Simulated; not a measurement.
# Sr2Ti2O6, r2SCAN +U: a self-consistent calculation at fixed positions

Program: an electronic-structure code (development build), plane waves with its own PAW datasets. The cell matches entry 9006864 of the Crystallography Open Database, at 1.032 times its volume per atom.

## Input

Lengths are in Å, energies in eV and positions fractional. Keys for the starting density, mixing and convergence are left out.

```yaml
crystal:
  lattice:
    - [3.94592512, 0.0, 0.0]
    - [0.0, 7.89185024, 0.0]
    - [0.0, 0.0, 3.94592512]
  atoms:
    - { symbol: Sr, position: [0.5, 0.25, 0.5] }
    - { symbol: Sr, position: [0.5, 0.75, 0.5] }
    - { symbol: Ti, position: [0.0, 0.0, 0.0] }
    - { symbol: Ti, position: [0.0, 0.5, 0.0] }
    - { symbol: O, position: [0.5, 0.0, 0.0] }
    - { symbol: O, position: [0.5, 0.5, 0.0] }
    - { symbol: O, position: [0.0, 0.25, 0.0] }
    - { symbol: O, position: [0.0, 0.75, 0.0] }
    - { symbol: O, position: [0.0, 0.0, 0.5] }
    - { symbol: O, position: [0.0, 0.5, 0.5] }
kpoints:
  mp_grid: { grid: [5, 3, 5], shift: [0.5, 0.0, 0.5] }
magnetization:
  spin_polarized: true
scf:
  occupations: { method: fermi_dirac }
hamiltonian:
  pseudopotentials: { kind: paw }
  xc: r2scan
  hubbard:
    projectors: all-electron-ortho-atomic
    sites: [{ species: Ti, l: d, u_eff: 2.91 }]
basis:
  ecutwfc: 500
```

## Result

- Free energy: -15544.4312 eV per cell, -1554.4431 eV per atom (its zero depends on the PAW datasets)
- Energy extrapolated to zero smearing: -15544.4312 eV per cell
- Valence electrons: 80
- k-points at the start of the run: 12
- Spin: collinear, with every site's spin moment under 0.01 μB

Electrons near each atom are the smooth valence density's integral over a sphere (radii in Å: Sr 1.40, Ti 1.40, O 0.95). The spheres may overlap, only waves up to 11 Å⁻¹ are summed, and the values aren't ionic charges.

| Atom | Electrons |
|---|---|
| Sr 1 | 8.03 |
| Sr 2 | 8.03 |
| Ti 3 | 11.77 |
| Ti 4 | 11.77 |
| O 5 | 5.77 |
| O 6 | 5.77 |
| O 7 | 5.77 |
| O 8 | 5.77 |
| O 9 | 5.77 |
| O 10 | 5.77 |

Long-wave Fourier components of the smooth valence density, as its integral over the cell times exp(-iG·r), in electrons:

| h k l | d, Å | Re | Im |
|---|---|---|---|
| 0 0 1 | 3.946 | 15.2 | 0.00 |
| 0 2 0 | 3.946 | 15.2 | 0.00 |
| 1 0 0 | 3.946 | 15.2 | 0.00 |
| 0 2 1 | 2.790 | 13.1 | 0.00 |
| 0 2 -1 | 2.790 | 13.1 | 0.00 |
| 1 0 1 | 2.790 | 13.1 | 0.00 |
| 1 0 -1 | 2.790 | 13.1 | 0.00 |
| 1 2 0 | 2.790 | 13.1 | 0.00 |
| 1 -2 0 | 2.790 | 13.1 | 0.00 |
| 1 2 1 | 2.278 | -16.8 | 0.00 |
| 1 2 -1 | 2.278 | -16.8 | 0.00 |
| 1 -2 1 | 2.278 | -16.8 | 0.00 |
| 1 -2 -1 | 2.278 | -16.8 | 0.00 |
| 0 0 2 | 1.973 | 31.7 | 0.00 |

This state isn't known to be the ground state.
